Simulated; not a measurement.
# Ta4Te4Se4Ga, a composed functional: a self-consistent calculation at fixed positions

Program: an electronic-structure code (development build), plane waves with its own PAW datasets. The cell matches entry 4000751 of the Crystallography Open Database, at 1.047 times its volume per atom.

## Input

Lengths are in Å, energies in eV and positions fractional. Keys for the starting density, mixing and convergence are left out.

```yaml
crystal:
  lattice:
    - [0.0, 5.504028, 5.504028]
    - [5.504028, 0.0, 5.504028]
    - [5.504028, 5.504028, 0.0]
  atoms:
    - { symbol: Ta, position: [0.5985, 0.5985, 0.5985] }
    - { symbol: Ta, position: [0.2045, 0.5985, 0.5985] }
    - { symbol: Ta, position: [0.5985, 0.5985, 0.2045] }
    - { symbol: Ta, position: [0.5985, 0.2045, 0.5985] }
    - { symbol: Te, position: [0.86367, 0.86367, 0.86367] }
    - { symbol: Te, position: [0.40899, 0.86367, 0.86367] }
    - { symbol: Te, position: [0.86367, 0.86367, 0.40899] }
    - { symbol: Te, position: [0.86367, 0.40899, 0.86367] }
    - { symbol: Se, position: [0.36673, 0.36673, 0.36673] }
    - { symbol: Se, position: [0.89981, 0.36673, 0.36673] }
    - { symbol: Se, position: [0.36673, 0.36673, 0.89981] }
    - { symbol: Se, position: [0.36673, 0.89981, 0.36673] }
    - { symbol: Ga, position: [0.0, 0.0, 0.0] }
kpoints:
  mp_grid: { grid: [3, 3, 3], shift: [0.0, 0.0, 0.0] }
magnetization:
  spin_polarized: false
scf:
  occupations: { method: fermi_dirac, width: 0.0613 }
  lower_state_search: "off"
hamiltonian:
  pseudopotentials: { kind: paw }
  xc: { exchange: pbe, correlation: pbe }
basis:
  ecutwfc: 420
```

## Result

- Free energy: -93315.7067 eV per cell, -7178.1313 eV per atom (its zero depends on the PAW datasets)
- Energy extrapolated to zero smearing: -93315.6480 eV per cell
- Valence electrons: 193
- k-points at the start of the run: 4
- Spin: not polarised

Electrons near each atom are the smooth valence density's integral over a sphere (radii in Å: Ta 1.40, Te 1.40, Se 1.40, Ga 1.40). The spheres may overlap, only waves up to 11 Å⁻¹ are summed, and the values aren't ionic charges.

| Atom | Electrons |
|---|---|
| Ta 1 | 11.14 |
| Ta 2 | 11.14 |
| Ta 3 | 11.14 |
| Ta 4 | 11.14 |
| Te 5 | 14.20 |
| Te 6 | 14.20 |
| Te 7 | 14.20 |
| Te 8 | 14.20 |
| Se 9 | 15.13 |
| Se 10 | 15.13 |
| Se 11 | 15.13 |
| Se 12 | 15.13 |
| Ga 13 | 12.11 |

Long-wave Fourier components of the smooth valence density, as its integral over the cell times exp(-iG·r), in electrons:

| h k l | d, Å | Re | Im |
|---|---|---|---|
| 0 0 1 | 6.356 | -13.7 | 8.73 |
| 0 1 0 | 6.356 | -13.7 | 8.73 |
| 1 0 0 | 6.356 | -13.7 | 8.73 |
| 1 1 1 | 6.356 | -13.7 | -8.73 |
| 0 1 1 | 5.504 | 11.5 | 0.00 |
| 1 0 1 | 5.504 | 11.5 | 0.00 |
| 1 1 0 | 5.504 | 11.5 | 0.00 |
| 0 1 -1 | 3.892 | 15.2 | 0.00 |
| 1 0 -1 | 3.892 | 15.2 | 0.00 |
| 1 1 2 | 3.892 | 15.2 | 0.00 |
| 1 -1 0 | 3.892 | 15.2 | 0.00 |
| 1 2 1 | 3.892 | 15.2 | 0.00 |
| 2 1 1 | 3.892 | 15.2 | 0.00 |
| 1 1 -1 | 3.319 | 16.9 | -6.99 |

This state isn't known to be the ground state.
